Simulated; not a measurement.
# ThB6, PBE: a self-consistent calculation at fixed positions

Program: an electronic-structure code (development build), plane waves with its own PAW datasets. The cell matches entry 1009032 of the Crystallography Open Database, at 1.022 times its volume per atom.

## Input

Lengths are in Å, energies in eV and positions fractional. Keys for the starting density, mixing and convergence are left out.

```yaml
crystal:
  lattice:
    - [4.142999, 0.0, 0.0]
    - [0.0, 4.142999, 0.0]
    - [0.0, 0.0, 4.142999]
  atoms:
    - { symbol: Th, position: [0.5, 0.5, 0.5] }
    - { symbol: B, position: [0.293, 0.0, 0.0] }
    - { symbol: B, position: [0.0, 0.293, 0.0] }
    - { symbol: B, position: [0.707, 0.0, 0.0] }
    - { symbol: B, position: [0.0, 0.707, 0.0] }
    - { symbol: B, position: [0.0, 0.0, 0.293] }
    - { symbol: B, position: [0.0, 0.0, 0.707] }
kpoints:
  mp_grid: { grid: [4, 4, 4], shift: [0.5, 0.5, 0.5] }
magnetization:
  spin_polarized: false
scf:
  occupations: { method: fermi_dirac }
  lower_state_search: "off"
hamiltonian:
  pseudopotentials: { kind: paw }
  xc: pbe
basis:
  ecutwfc: 420
```

## Result

- Free energy: -14172.1461 eV per cell, -2024.5923 eV per atom (its zero depends on the PAW datasets)
- Energy extrapolated to zero smearing: -14172.0858 eV per cell
- Valence electrons: 30
- k-points at the start of the run: 4
- Spin: not polarised

Electrons near each atom are the smooth valence density's integral over a sphere (radii in Å: Th 1.40, B 1.15). The spheres may overlap, only waves up to 11 Å⁻¹ are summed, and the values aren't ionic charges.

| Atom | Electrons |
|---|---|
| Th 1 | 8.52 |
| B 2 | 3.68 |
| B 3 | 3.68 |
| B 4 | 3.68 |
| B 5 | 3.68 |
| B 6 | 3.68 |
| B 7 | 3.68 |

Long-wave Fourier components of the smooth valence density, as its integral over the cell times exp(-iG·r), in electrons:

| h k l | d, Å | Re | Im |
|---|---|---|---|
| 0 0 1 | 4.143 | 0.72 | 0.00 |
| 0 1 0 | 4.143 | 0.72 | 0.00 |
| 1 0 0 | 4.143 | 0.72 | 0.00 |
| 0 1 1 | 2.929 | 4.89 | 0.00 |
| 0 1 -1 | 2.929 | 4.89 | 0.00 |
| 1 0 1 | 2.929 | 4.89 | 0.00 |
| 1 0 -1 | 2.929 | 4.89 | 0.00 |
| 1 1 0 | 2.929 | 4.89 | 0.00 |
| 1 -1 0 | 2.929 | 4.89 | 0.00 |
| 1 1 1 | 2.392 | -3.70 | 0.00 |
| 1 1 -1 | 2.392 | -3.70 | 0.00 |
| 1 -1 1 | 2.392 | -3.70 | 0.00 |
| 1 -1 -1 | 2.392 | -3.70 | 0.00 |
| 0 0 2 | 2.071 | 2.73 | 0.00 |

This state isn't known to be the ground state.
